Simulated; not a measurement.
# F6YCs2Na, PBE: a self-consistent calculation at fixed positions

Program: an electronic-structure code (development build), plane waves with its own PAW datasets. The cell is strained, with displaced atoms. It was generated, and needn't be a real material.

## Input

Lengths are in Å, energies in eV and positions fractional. Keys for the starting density, mixing and convergence are left out.

```yaml
crystal:
  lattice:
    - [-0.006363, 4.533415, 4.536567]
    - [4.441732, 0.035057, 4.495147]
    - [4.573922, 4.624185, -0.097133]
  atoms:
    - { symbol: F, position: [0.769258, 0.242816, 0.258352] }
    - { symbol: F, position: [0.242485, 0.757176, 0.247134] }
    - { symbol: F, position: [0.253751, 0.746929, 0.746496] }
    - { symbol: F, position: [0.741542, 0.25748, 0.762884] }
    - { symbol: F, position: [0.246072, 0.235703, 0.743824] }
    - { symbol: F, position: [0.753825, 0.741535, 0.262118] }
    - { symbol: "Y", position: [0.007596, 0.003982, 0.98354] }
    - { symbol: Cs, position: [0.24418, 0.250935, 0.256394] }
    - { symbol: Cs, position: [0.751097, 0.76418, 0.760433] }
    - { symbol: Na, position: [0.490137, 0.505746, 0.510397] }
kpoints:
  mp_grid: { grid: [4, 4, 4], shift: [0.5, 0.0, 0.5] }
magnetization:
  spin_polarized: false
scf:
  occupations: { method: fermi_dirac }
  lower_state_search: "off"
hamiltonian:
  pseudopotentials: { kind: paw }
  xc: pbe
basis:
  ecutwfc: 420
```

## Result

- Free energy: -21543.0546 eV per cell, -2154.3055 eV per atom (its zero depends on the PAW datasets)
- Energy extrapolated to zero smearing: -21543.0546 eV per cell
- Valence electrons: 80
- k-points at the start of the run: 32
- Spin: not polarised

Electrons near each atom are the smooth valence density's integral over a sphere (radii in Å: F 0.96, Y 1.40, Cs 1.40, Na 1.40). The spheres may overlap, only waves up to 11 Å⁻¹ are summed, and the values aren't ionic charges.

| Atom | Electrons |
|---|---|
| F 1 | 6.69 |
| F 2 | 6.70 |
| F 3 | 6.71 |
| F 4 | 6.70 |
| F 5 | 6.71 |
| F 6 | 6.69 |
| Y 7 | 8.89 |
| Cs 8 | 6.71 |
| Cs 9 | 6.70 |
| Na 10 | 8.45 |

Long-wave Fourier components of the smooth valence density, as its integral over the cell times exp(-iG·r), in electrons:

| h k l | d, Å | Re | Im |
|---|---|---|---|
| 0 0 1 | 5.372 | -0.30 | 1.25 |
| 1 0 0 | 5.231 | 1.31 | -0.86 |
| 1 1 1 | 5.221 | 0.19 | 0.74 |
| 0 1 0 | 5.167 | 0.98 | 0.11 |
| 1 1 0 | 4.563 | 17.2 | -1.39 |
| 1 0 1 | 4.560 | 17.0 | -0.82 |
| 0 1 1 | 4.508 | 17.1 | 0.33 |
| 1 0 -1 | 3.256 | 7.84 | 1.86 |
| 1 1 2 | 3.251 | 7.81 | 0.97 |
| 0 1 -1 | 3.244 | 7.95 | -0.82 |
| 2 1 1 | 3.207 | 7.70 | -2.76 |
| 1 -1 0 | 3.163 | 7.67 | 0.23 |
| 1 2 1 | 3.159 | 7.62 | -3.35 |
| 1 1 -1 | 2.788 | -0.74 | -1.41 |

This state isn't known to be the ground state.
